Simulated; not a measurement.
# Fe2O4, r2SCAN: a self-consistent calculation at fixed positions

Program: an electronic-structure code (development build), plane waves with its own PAW datasets. The cell is a known structure type with other elements put in, at an estimated volume. It was generated, and needn't be a real material.

## Input

Lengths are in Å, energies in eV and positions fractional. Keys for the starting density, mixing and convergence are left out.

```yaml
crystal:
  lattice:
    - [4.52165715, 0.0, 0.0]
    - [0.0, 4.52165715, 0.0]
    - [0.0, 0.0, 2.97231891]
  atoms:
    - { symbol: Fe, position: [0.0, 0.0, 0.0], spin: 4.0 }
    - { symbol: Fe, position: [0.5, 0.5, 0.5], spin: 4.0 }
    - { symbol: O, position: [0.304, 0.304, 0.0] }
    - { symbol: O, position: [0.696, 0.696, 0.0] }
    - { symbol: O, position: [0.804, 0.196, 0.5] }
    - { symbol: O, position: [0.196, 0.804, 0.5] }
kpoints:
  mp_grid: { grid: [4, 4, 6], shift: [0.0, 0.0, 0.0] }
magnetization:
  spin_polarized: true
scf:
  occupations: { method: fermi_dirac }
hamiltonian:
  pseudopotentials: { kind: paw }
  xc: r2scan
basis:
  ecutwfc: 500
```

## Result

- Free energy: -11243.6113 eV per cell, -1873.9352 eV per atom (its zero depends on the PAW datasets)
- Energy extrapolated to zero smearing: -11243.5845 eV per cell
- Valence electrons: 56
- k-points at the start of the run: 24
- Spin: collinear
- Total spin moment of the cell: about 8.0 μB

Electrons near each atom are the smooth valence density's integral over a sphere (radii in Å: Fe 1.40, O 0.95). The spheres may overlap, only waves up to 11 Å⁻¹ are summed, and the values aren't ionic charges. The spin moments are the program's own, from other spheres that don't overlap.

| Atom | Electrons | Spin moment, μB |
|---|---|---|
| Fe 1 | 16.26 | 3.31 |
| Fe 2 | 16.26 | 3.31 |
| O 3 | 5.67 | 0.18 |
| O 4 | 5.67 | 0.18 |
| O 5 | 5.67 | 0.18 |
| O 6 | 5.67 | 0.18 |

Long-wave Fourier components of the smooth valence density, as its integral over the cell times exp(-iG·r), in electrons:

| h k l | d, Å | Re | Im |
|---|---|---|---|
| 1 1 0 | 3.197 | 24.9 | 0.00 |
| 1 -1 0 | 3.197 | 24.9 | 0.00 |
| 0 1 1 | 2.484 | 14.7 | 0.00 |
| 0 1 -1 | 2.484 | 14.7 | 0.00 |
| 1 0 1 | 2.484 | 14.7 | 0.00 |
| 1 0 -1 | 2.484 | 14.7 | 0.00 |
| 0 2 0 | 2.261 | 7.67 | 0.00 |
| 2 0 0 | 2.261 | 7.67 | 0.00 |
| 1 1 1 | 2.177 | -12.0 | 0.00 |
| 1 1 -1 | 2.177 | -12.0 | 0.00 |
| 1 -1 1 | 2.177 | 12.0 | 0.00 |
| 1 -1 -1 | 2.177 | 12.0 | 0.00 |
| 1 2 0 | 2.022 | 7.25 | 0.00 |
| 1 -2 0 | 2.022 | -7.25 | 0.00 |

This state isn't known to be the ground state.
